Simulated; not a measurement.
# AsZn, r2SCAN: a self-consistent calculation at fixed positions

Program: an electronic-structure code (development build), plane waves with its own PAW datasets. The cell is a known structure type with other elements put in, at an estimated volume. It was generated, and needn't be a real material.

## Input

Lengths are in Å, energies in eV and positions fractional. Keys for the starting density, mixing and convergence are left out.

```yaml
crystal:
  lattice:
    - [3.469578, 0.0, 0.0]
    - [0.0, 3.469578, 0.0]
    - [0.0, 0.0, 3.469578]
  atoms:
    - { symbol: As, position: [0.0, 0.0, 0.0] }
    - { symbol: Zn, position: [0.5, 0.5, 0.5] }
kpoints:
  mp_grid: { grid: [5, 5, 5], shift: [0.5, 0.5, 0.5] }
magnetization:
  spin_polarized: false
scf:
  occupations: { method: fermi_dirac, width: 0.0229 }
  lower_state_search: "off"
hamiltonian:
  pseudopotentials: { kind: paw }
  xc: r2scan
basis:
  ecutwfc: 500
```

## Result

- Free energy: -8189.1016 eV per cell, -4094.5508 eV per atom (its zero depends on the PAW datasets)
- Energy extrapolated to zero smearing: -8189.0961 eV per cell
- Valence electrons: 27
- k-points at the start of the run: 10
- Spin: not polarised

Electrons near each atom are the smooth valence density's integral over a sphere (radii in Å: As 1.40, Zn 1.40). The spheres may overlap, only waves up to 11 Å⁻¹ are summed, and the values aren't ionic charges.

| Atom | Electrons |
|---|---|
| As 1 | 13.71 |
| Zn 2 | 10.83 |

Long-wave Fourier components of the smooth valence density, as its integral over the cell times exp(-iG·r), in electrons:

| h k l | d, Å | Re | Im |
|---|---|---|---|
| 0 0 1 | 3.470 | 1.91 | 0.00 |
| 0 1 0 | 3.470 | 1.91 | 0.00 |
| 1 0 0 | 3.470 | 1.91 | 0.00 |
| 0 1 1 | 2.453 | 16.0 | 0.00 |
| 0 1 -1 | 2.453 | 16.0 | 0.00 |
| 1 0 1 | 2.453 | 16.0 | 0.00 |
| 1 0 -1 | 2.453 | 16.0 | 0.00 |
| 1 1 0 | 2.453 | 16.0 | 0.00 |
| 1 -1 0 | 2.453 | 16.0 | 0.00 |
| 1 1 1 | 2.003 | 0.68 | 0.00 |
| 1 1 -1 | 2.003 | 0.68 | 0.00 |
| 1 -1 1 | 2.003 | 0.68 | 0.00 |
| 1 -1 -1 | 2.003 | 0.68 | 0.00 |
| 0 0 2 | 1.735 | 11.8 | 0.00 |

This state isn't known to be the ground state.
